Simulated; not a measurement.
# O6HfNa2H6, PBE: a self-consistent calculation at fixed positions

Program: an electronic-structure code (development build), plane waves with its own PAW datasets. The cell matches entry 1522053 of the Crystallography Open Database, at 1.029 times its volume per atom.

## Input

Lengths are in Å, energies in eV and positions fractional. Keys for the starting density, mixing and convergence are left out.

```yaml
crystal:
  lattice:
    - [3.029106, 1.748856, 4.780143]
    - [-3.029106, 1.748856, 4.780143]
    - [0.0, -3.497712, 4.780143]
  atoms:
    - { symbol: O, position: [0.587, 0.866, 0.29] }
    - { symbol: O, position: [0.29, 0.587, 0.866] }
    - { symbol: O, position: [0.866, 0.29, 0.587] }
    - { symbol: O, position: [0.413, 0.134, 0.71] }
    - { symbol: O, position: [0.71, 0.413, 0.134] }
    - { symbol: O, position: [0.134, 0.71, 0.413] }
    - { symbol: Hf, position: [0.5, 0.5, 0.5] }
    - { symbol: Na, position: [0.8323, 0.8324, 0.8323] }
    - { symbol: Na, position: [0.1677, 0.1676, 0.1677] }
    - { symbol: H, position: [0.64, 0.94, 0.37] }
    - { symbol: H, position: [0.37, 0.64, 0.94] }
    - { symbol: H, position: [0.94, 0.37, 0.64] }
    - { symbol: H, position: [0.36, 0.06, 0.63] }
    - { symbol: H, position: [0.63, 0.36, 0.06] }
    - { symbol: H, position: [0.06, 0.63, 0.36] }
kpoints:
  mp_grid: { grid: [4, 4, 4], shift: [0.0, 0.0, 0.0] }
magnetization:
  spin_polarized: false
scf:
  occupations: { method: fermi_dirac }
  lower_state_search: "off"
hamiltonian:
  pseudopotentials: { kind: paw }
  xc: pbe
basis:
  ecutwfc: 420
```

## Result

- Free energy: -22203.6842 eV per cell, -1480.2456 eV per atom (its zero depends on the PAW datasets)
- Energy extrapolated to zero smearing: -22203.6842 eV per cell
- Valence electrons: 86
- k-points at the start of the run: 36
- Spin: not polarised

Electrons near each atom are the smooth valence density's integral over a sphere (radii in Å: O 0.95, Hf 1.40, Na 1.40, H 0.66). The spheres may overlap, only waves up to 11 Å⁻¹ are summed, and the values aren't ionic charges.

| Atom | Electrons |
|---|---|
| O 1 | 5.85 |
| O 2 | 5.85 |
| O 3 | 5.85 |
| O 4 | 5.85 |
| O 5 | 5.85 |
| O 6 | 5.85 |
| Hf 7 | 24.28 |
| Na 8 | 8.33 |
| Na 9 | 8.33 |
| H 10 | 0.99 |
| H 11 | 0.99 |
| H 12 | 0.99 |
| H 13 | 0.99 |
| H 14 | 0.99 |
| H 15 | 0.99 |

Long-wave Fourier components of the smooth valence density, as its integral over the cell times exp(-iG·r), in electrons:

| h k l | d, Å | Re | Im |
|---|---|---|---|
| 0 0 1 | 4.927 | -19.3 | 0.00 |
| 0 1 0 | 4.927 | -19.3 | 0.00 |
| 1 0 0 | 4.927 | -19.3 | 0.00 |
| 1 1 1 | 4.780 | -34.4 | 0.00 |
| 1 1 0 | 4.234 | 16.0 | 0.00 |
| 0 1 1 | 4.234 | 16.0 | 0.00 |
| 1 0 1 | 4.234 | 16.0 | 0.00 |
| 0 1 -1 | 3.029 | 17.0 | 0.00 |
| 1 0 -1 | 3.029 | 17.0 | 0.00 |
| 1 -1 0 | 3.029 | 17.0 | 0.00 |
| 1 1 2 | 2.960 | 7.76 | 0.00 |
| 1 2 1 | 2.960 | 7.75 | 0.00 |
| 2 1 1 | 2.960 | 7.76 | 0.00 |
| 1 1 -1 | 2.580 | -3.88 | 0.00 |

This state isn't known to be the ground state.
